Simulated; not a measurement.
# Mn4Ge2O7Al, a composed functional: a self-consistent calculation at fixed positions

Program: an electronic-structure code (development build), plane waves with its own PAW datasets. The cell is a crystal's, with a point defect. It was generated, and needn't be a real material.

## Input

Lengths are in Å, energies in eV and positions fractional. Keys for the starting density, mixing and convergence are left out.

```yaml
crystal:
  lattice:
    - [5.389455, -0.006556, 0.004931]
    - [-0.011554, 9.474531, -0.010466]
    - [0.002768, -0.003334, 3.015253]
  atoms:
    - { symbol: Mn, position: [0.063701, 0.324216, 0.51053] }
    - { symbol: Mn, position: [0.944018, 0.678947, 0.507806] }
    - { symbol: Mn, position: [0.563611, 0.174545, 0.492407] }
    - { symbol: Mn, position: [0.432049, 0.81851, 0.494466] }
    - { symbol: Ge, position: [0.009911, 0.006612, 0.995342] }
    - { symbol: Ge, position: [0.503515, 0.503023, 0.006774] }
    - { symbol: O, position: [0.233255, 0.04724, 0.472359] }
    - { symbol: Al, position: [0.772454, 0.949717, 0.504563] }
    - { symbol: O, position: [0.732691, 0.457573, 0.501234] }
    - { symbol: O, position: [0.266017, 0.543556, 0.503578] }
    - { symbol: O, position: [0.379116, 0.314463, 0.990057] }
    - { symbol: O, position: [0.621897, 0.685155, 0.01178] }
    - { symbol: O, position: [0.870755, 0.186266, 0.000524] }
    - { symbol: O, position: [0.134168, 0.815998, 0.008223] }
kpoints:
  mp_grid: { grid: [4, 2, 6], shift: [0.5, 0.5, 0.0] }
magnetization:
  spin_polarized: false
scf:
  occupations: { method: fermi_dirac }
  lower_state_search: "off"
hamiltonian:
  pseudopotentials: { kind: paw }
  xc: { exchange: r2scan, correlation: pbesol }
basis:
  ecutwfc: 500
```

## Result

- Free energy: -28765.5334 eV per cell, -2054.6810 eV per atom (its zero depends on the PAW datasets)
- Energy extrapolated to zero smearing: -28765.3817 eV per cell
- Valence electrons: 133
- k-points at the start of the run: 24
- Spin: not polarised

Electrons near each atom are the smooth valence density's integral over a sphere (radii in Å: Mn 1.40, Ge 1.40, O 0.95, Al 1.40). The spheres may overlap, only waves up to 11 Å⁻¹ are summed, and the values aren't ionic charges.

| Atom | Electrons |
|---|---|
| Mn 1 | 14.06 |
| Mn 2 | 14.15 |
| Mn 3 | 14.29 |
| Mn 4 | 14.37 |
| Ge 5 | 14.42 |
| Ge 6 | 13.93 |
| O 7 | 5.73 |
| Al 8 | 3.32 |
| O 9 | 5.72 |
| O 10 | 5.71 |
| O 11 | 5.70 |
| O 12 | 5.73 |
| O 13 | 5.72 |
| O 14 | 5.72 |

Long-wave Fourier components of the smooth valence density, as its integral over the cell times exp(-iG·r), in electrons:

| h k l | d, Å | Re | Im |
|---|---|---|---|
| 0 1 0 | 9.475 | -3.27 | -0.79 |
| 1 0 0 | 5.389 | -0.43 | -5.03 |
| 0 2 0 | 4.737 | -7.56 | -3.71 |
| 1 -1 0 | 4.689 | 8.37 | -3.49 |
| 1 1 0 | 4.680 | 12.4 | -4.80 |
| 1 -2 0 | 3.562 | -15.5 | -2.86 |
| 1 2 0 | 3.554 | 15.4 | -2.82 |
| 0 3 0 | 3.158 | -2.85 | -5.39 |
| 0 0 1 | 3.015 | -18.6 | -0.71 |
| 0 1 -1 | 2.875 | 3.33 | 1.64 |
| 0 1 1 | 2.871 | 4.45 | -0.62 |
| 1 -3 0 | 2.728 | 41.0 | -2.09 |
| 1 3 0 | 2.722 | 45.2 | -4.57 |
| 2 0 0 | 2.695 | 32.5 | -2.62 |

This state isn't known to be the ground state.
